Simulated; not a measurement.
# Cu2Na2F8Pb, PBEsol: a self-consistent calculation at fixed positions

Program: an electronic-structure code (development build), plane waves with its own PAW datasets. The cell is a known structure type with other elements put in, at an estimated volume. It was generated, and needn't be a real material.

## Input

Lengths are in Å, energies in eV and positions fractional. Keys for the starting density, mixing and convergence are left out.

```yaml
crystal:
  lattice:
    - [5.268385, 0.0, 0.0]
    - [-2.634193, 4.562557, 0.0]
    - [-2.634193, 1.520849, 6.599563]
  atoms:
    - { symbol: Cu, position: [0.407, 0.593, 0.221] }
    - { symbol: Cu, position: [0.593, 0.407, 0.779] }
    - { symbol: Na, position: [0.206, 0.794, 0.618] }
    - { symbol: Na, position: [0.794, 0.206, 0.382] }
    - { symbol: F, position: [0.33, 0.67, 0.99] }
    - { symbol: F, position: [0.67, 0.33, 0.01] }
    - { symbol: Pb, position: [0.0, 0.0, 0.0] }
    - { symbol: F, position: [0.277, 0.723, 0.293] }
    - { symbol: F, position: [0.277, 0.261, 0.293] }
    - { symbol: F, position: [0.739, 0.723, 0.293] }
    - { symbol: F, position: [0.723, 0.277, 0.707] }
    - { symbol: F, position: [0.261, 0.277, 0.707] }
    - { symbol: F, position: [0.723, 0.739, 0.707] }
kpoints:
  mp_grid: { grid: [4, 4, 3], shift: [0.5, 0.5, 0.0] }
magnetization:
  spin_polarized: false
scf:
  occupations: { method: fermi_dirac }
  lower_state_search: "off"
hamiltonian:
  pseudopotentials: { kind: paw }
  xc: pbesol
basis:
  ecutwfc: 420
```

## Result

- Free energy: -34269.2230 eV per cell, -2636.0941 eV per atom (its zero depends on the PAW datasets)
- Energy extrapolated to zero smearing: -34269.0010 eV per cell
- Valence electrons: 126
- k-points at the start of the run: 16
- Spin: not polarised

Electrons near each atom are the smooth valence density's integral over a sphere (radii in Å: Cu 1.40, Na 1.40, F 0.96, Pb 1.40). The spheres may overlap, only waves up to 11 Å⁻¹ are summed, and the values aren't ionic charges.

| Atom | Electrons |
|---|---|
| Cu 1 | 26.23 |
| Cu 2 | 26.23 |
| Na 3 | 8.19 |
| Na 4 | 8.19 |
| F 5 | 7.00 |
| F 6 | 7.00 |
| Pb 7 | 11.78 |
| F 8 | 7.09 |
| F 9 | 7.09 |
| F 10 | 7.09 |
| F 11 | 7.09 |
| F 12 | 7.09 |
| F 13 | 7.09 |

Long-wave Fourier components of the smooth valence density, as its integral over the cell times exp(-iG·r), in electrons:

| h k l | d, Å | Re | Im |
|---|---|---|---|
| 0 0 1 | 6.600 | 8.85 | 0.00 |
| 1 0 0 | 4.446 | -24.5 | 0.00 |
| 0 1 0 | 4.446 | -24.5 | 0.00 |
| 1 -1 -1 | 4.446 | -24.5 | 0.00 |
| 1 0 -1 | 4.144 | 16.0 | 0.00 |
| 0 1 1 | 4.144 | 16.0 | 0.00 |
| 1 -1 0 | 4.144 | 16.0 | 0.00 |
| 0 1 -1 | 3.355 | -21.0 | 0.00 |
| 1 0 1 | 3.355 | -21.0 | 0.00 |
| 1 -1 -2 | 3.355 | -21.0 | 0.00 |
| 0 0 2 | 3.300 | -36.9 | 0.00 |
| 0 1 2 | 2.990 | 40.3 | 0.00 |
| 1 0 -2 | 2.990 | 40.3 | 0.00 |
| 1 -1 1 | 2.990 | 40.3 | 0.00 |

This state isn't known to be the ground state.
